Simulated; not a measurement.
# Tb2As4Cu2, r2SCAN +U: a self-consistent calculation at fixed positions

Program: an electronic-structure code (development build), plane waves with its own PAW datasets. The cell is strained, with displaced atoms. It was generated, and needn't be a real material.

## Input

Lengths are in Å, energies in eV and positions fractional. Keys for the starting density, mixing and convergence are left out.

```yaml
crystal:
  lattice:
    - [3.852349, 0.023008, 0.052541]
    - [0.023008, 3.729702, 0.016833]
    - [0.133352, 0.042724, 9.80872]
  atoms:
    - { symbol: Tb, position: [0.287136, 0.189521, 0.247173] }
    - { symbol: Tb, position: [0.732202, 0.780845, 0.771807] }
    - { symbol: As, position: [0.731827, 0.208785, 0.991652] }
    - { symbol: As, position: [0.208451, 0.821792, 0.009308] }
    - { symbol: As, position: [0.73258, 0.758276, 0.357135] }
    - { symbol: As, position: [0.253848, 0.294532, 0.658759] }
    - { symbol: Cu, position: [0.81111, 0.299921, 0.503506] }
    - { symbol: Cu, position: [0.2649, 0.747159, 0.50743] }
kpoints:
  mp_grid: { grid: [5, 5, 2], shift: [0.5, 0.0, 0.5] }
magnetization:
  spin_polarized: false
scf:
  occupations: { method: methfessel_paxton, width: 0.0719 }
hamiltonian:
  pseudopotentials: { kind: paw }
  xc: r2scan
  hubbard:
    projectors: all-electron-ortho-atomic
    sites:
      - { species: Cu, l: d, u_eff: 1.53 }
      - { species: Tb, l: f, u_eff: 3.95 }
basis:
  ecutwfc: 500
```

## Result

- Free energy: -52627.6571 eV per cell, -6578.4571 eV per atom (its zero depends on the PAW datasets)
- Energy extrapolated to zero smearing: -52627.6568 eV per cell
- Valence electrons: 136
- k-points at the start of the run: 25
- Spin: not polarised

Electrons near each atom are the smooth valence density's integral over a sphere (radii in Å: Tb 1.40, As 1.40, Cu 1.40). The spheres may overlap, only waves up to 11 Å⁻¹ are summed, and the values aren't ionic charges.

| Atom | Electrons |
|---|---|
| Tb 1 | 16.87 |
| Tb 2 | 16.86 |
| As 3 | 14.37 |
| As 4 | 14.33 |
| As 5 | 14.62 |
| As 6 | 14.54 |
| Cu 7 | 19.05 |
| Cu 8 | 19.10 |

Eigenvalues of the Hubbard occupation matrices (for one spin):

- Tb 1 4f: 0.02 0.03 0.04 1.00 1.00 1.00 1.00
- Tb 2 4f: 0.02 0.03 0.04 1.00 1.00 1.00 1.00
- Cu 7 3d: 0.96 0.97 0.98 0.98 0.99
- Cu 8 3d: 0.96 0.97 0.98 0.98 0.99

Long-wave Fourier components of the smooth valence density, as the integral over the cell of the density times exp(-iG·r), in electrons:

| h k l | d, Å | Re | Im |
|---|---|---|---|
| 0 0 1 | 9.806 | -22.2 | 1.86 |
| 0 0 2 | 4.903 | 21.1 | 1.92 |
| 1 0 0 | 3.851 | -0.06 | -0.56 |
| 0 1 0 | 3.729 | 7.68 | 1.16 |
| 1 0 1 | 3.618 | -10.3 | 4.24 |
| 1 0 -1 | 3.552 | 5.87 | -0.08 |
| 0 1 1 | 3.496 | 8.49 | -6.73 |
| 0 1 -1 | 3.476 | 20.3 | 4.53 |
| 0 0 3 | 3.269 | 5.35 | 0.86 |
| 1 0 2 | 3.069 | -15.9 | -0.21 |
| 1 0 -2 | 2.989 | 35.2 | 3.06 |
| 0 1 2 | 2.981 | -22.5 | 5.04 |
| 0 1 -2 | 2.956 | 15.9 | -1.96 |
| 1 1 0 | 2.695 | 3.22 | -6.74 |

This state isn't known to be the ground state. Spin polarisation was switched off, and a magnetic state may lie much lower.
